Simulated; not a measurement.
# Nb4O5FK, a composed functional: a self-consistent calculation at fixed positions

Program: an electronic-structure code (development build), plane waves with its own PAW datasets. The cell is a slab in vacuum. It was generated, and needn't be a real material.

## Input

Lengths are in Å, energies in eV and positions fractional. Keys for the starting density, mixing and convergence are left out.

```yaml
crystal:
  lattice:
    - [4.18204, 0.0, 0.0]
    - [-0.008497, 4.128866, 0.0]
    - [0.0, 0.0, 23.55722203]
  atoms:
    - { symbol: Nb, position: [0.48443, 0.00287, 0.63745407] }
    - { symbol: Nb, position: [0.036492, 0.512637, 0.63625554] }
    - { symbol: O, position: [0.026602, 0.04392, 0.63917647] }
    - { symbol: Nb, position: [0.494855, 0.522466, 0.3698078] }
    - { symbol: Nb, position: [0.545194, 0.470314, 0.54661221] }
    - { symbol: F, position: [0.564794, 0.555615, 0.46310207] }
    - { symbol: O, position: [0.992926, 0.589695, 0.37066303] }
    - { symbol: O, position: [0.495475, 0.99939, 0.36082353] }
    - { symbol: O, position: [0.990908, 0.502976, 0.55360319] }
    - { symbol: O, position: [0.537883, 0.976015, 0.5454682] }
    - { symbol: K, position: [0.013413, 0.004058, 0.46461918] }
kpoints:
  mp_grid: { grid: [4, 4, 1], shift: [0.5, 0.5, 0.0] }
magnetization:
  spin_polarized: false
scf:
  occupations: { method: fermi_dirac }
  lower_state_search: "off"
hamiltonian:
  pseudopotentials: { kind: paw }
  xc: { exchange: r2scan, correlation: pbe }
efield:
  axis: 3
  dipole_correction: true
  amplitude: -0.012
basis:
  ecutwfc: 500
```

## Result

- Free energy: -23452.1510 eV per cell, -2132.0137 eV per atom (its zero depends on the PAW datasets)
- Energy extrapolated to zero smearing: -23452.0380 eV per cell
- Valence electrons: 98
- k-points at the start of the run: 8
- Spin: not polarised

Electrons near each atom are the smooth valence density's integral over a sphere (radii in Å: Nb 1.40, O 0.95, F 0.96, K 1.40). The spheres may overlap, only waves up to 11 Å⁻¹ are summed, and the values aren't ionic charges.

| Atom | Electrons |
|---|---|
| Nb 1 | 11.58 |
| Nb 2 | 11.78 |
| O 3 | 5.92 |
| Nb 4 | 11.22 |
| Nb 5 | 11.87 |
| F 6 | 6.81 |
| O 7 | 5.65 |
| O 8 | 5.68 |
| O 9 | 5.89 |
| O 10 | 5.79 |
| K 11 | 7.87 |

Long-wave Fourier components of the smooth valence density, as the integral over the cell of the density times exp(-iG·r), in electrons:

| h k l | d, Å | Re | Im |
|---|---|---|---|
| 0 0 1 | 23.557 | -76.4 | 9.55 |
| 0 0 2 | 11.779 | 26.8 | -13.1 |
| 0 0 3 | 7.852 | 17.4 | 10.2 |
| 0 0 4 | 5.889 | -31.0 | -5.22 |
| 0 0 5 | 4.711 | 13.9 | 2.80 |
| 1 0 0 | 4.182 | -11.7 | 2.02 |
| 0 1 0 | 4.129 | -11.2 | 4.48 |
| 1 0 1 | 4.118 | 12.0 | 4.35 |
| 1 0 -1 | 4.118 | 8.00 | -10.6 |
| 0 1 1 | 4.067 | 14.5 | 2.51 |
| 0 1 -1 | 4.067 | 5.90 | -9.44 |
| 1 0 2 | 3.941 | -8.13 | -2.86 |
| 1 0 -2 | 3.941 | -3.83 | 13.8 |
| 0 0 6 | 3.926 | 13.0 | -3.81 |

This state isn't known to be the ground state.
